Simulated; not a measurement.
# In4Ca2Be4, a composed functional: a self-consistent calculation at fixed positions

Program: an electronic-structure code (development build), plane waves with its own PAW datasets. The cell is a known structure type with other elements put in, then strained and with its atoms displaced. It was generated, and needn't be a real material.

## Input

Lengths are in Å, energies in eV and positions fractional. Keys for the starting density, mixing and convergence are left out.

```yaml
crystal:
  lattice:
    - [4.318312, -0.025003, 0.012033]
    - [-0.025003, 4.262898, 0.03324]
    - [0.029694, 0.082024, 10.639799]
  atoms:
    - { symbol: In, position: [0.208507, 0.250041, 0.356148] }
    - { symbol: In, position: [0.73126, 0.788527, 0.629492] }
    - { symbol: Ca, position: [0.254456, 0.220585, 0.724316] }
    - { symbol: Ca, position: [0.7034, 0.764171, 0.24062] }
    - { symbol: Be, position: [0.238153, 0.326086, 0.097614] }
    - { symbol: Be, position: [0.773561, 0.791984, 0.905087] }
    - { symbol: In, position: [0.737451, 0.290459, 0.001838] }
    - { symbol: In, position: [0.255142, 0.804317, 0.021995] }
    - { symbol: Be, position: [0.743324, 0.234008, 0.496398] }
    - { symbol: Be, position: [0.214724, 0.708061, 0.499167] }
kpoints:
  mp_grid: { grid: [4, 4, 2], shift: [0.0, 0.5, 0.5] }
magnetization:
  spin_polarized: false
scf:
  occupations: { method: methfessel_paxton, width: 0.0447 }
  lower_state_search: "off"
hamiltonian:
  pseudopotentials: { kind: paw }
  xc: { exchange: r2scan, correlation: pbe }
basis:
  ecutwfc: 500
```

## Result

- Free energy: -26461.1117 eV per cell, -2646.1112 eV per atom (its zero depends on the PAW datasets)
- Energy extrapolated to zero smearing: -26461.1121 eV per cell
- Valence electrons: 80
- k-points at the start of the run: 16
- Spin: not polarised

Electrons near each atom are the smooth valence density's integral over a sphere (radii in Å: In 1.40, Ca 1.40, Be 1.31). The spheres may overlap, only waves up to 11 Å⁻¹ are summed, and the values aren't ionic charges.

| Atom | Electrons |
|---|---|
| In 1 | 11.57 |
| In 2 | 11.63 |
| Ca 3 | 8.39 |
| Ca 4 | 8.42 |
| Be 5 | 2.18 |
| Be 6 | 1.90 |
| In 7 | 11.78 |
| In 8 | 11.81 |
| Be 9 | 1.68 |
| Be 10 | 1.63 |

Long-wave Fourier components of the smooth valence density, as its integral over the cell times exp(-iG·r), in electrons:

| h k l | d, Å | Re | Im |
|---|---|---|---|
| 0 0 1 | 10.639 | 6.80 | -2.76 |
| 0 0 2 | 5.319 | 6.13 | -6.88 |
| 1 0 0 | 4.318 | -1.54 | -0.03 |
| 0 1 0 | 4.262 | 4.66 | -0.38 |
| 1 0 1 | 4.009 | -4.82 | -0.08 |
| 1 0 -1 | 3.993 | 1.10 | 1.53 |
| 0 1 1 | 3.978 | -1.56 | 3.15 |
| 0 1 -1 | 3.936 | -0.43 | -1.50 |
| 0 0 3 | 3.546 | 30.8 | -1.20 |
| 1 0 2 | 3.362 | 12.0 | 5.21 |
| 0 1 2 | 3.352 | 14.2 | -1.92 |
| 1 0 -2 | 3.343 | -10.4 | -1.76 |
| 0 1 -2 | 3.301 | -16.7 | 3.16 |
| 1 -1 0 | 3.051 | 10.6 | 1.22 |

This state isn't known to be the ground state.
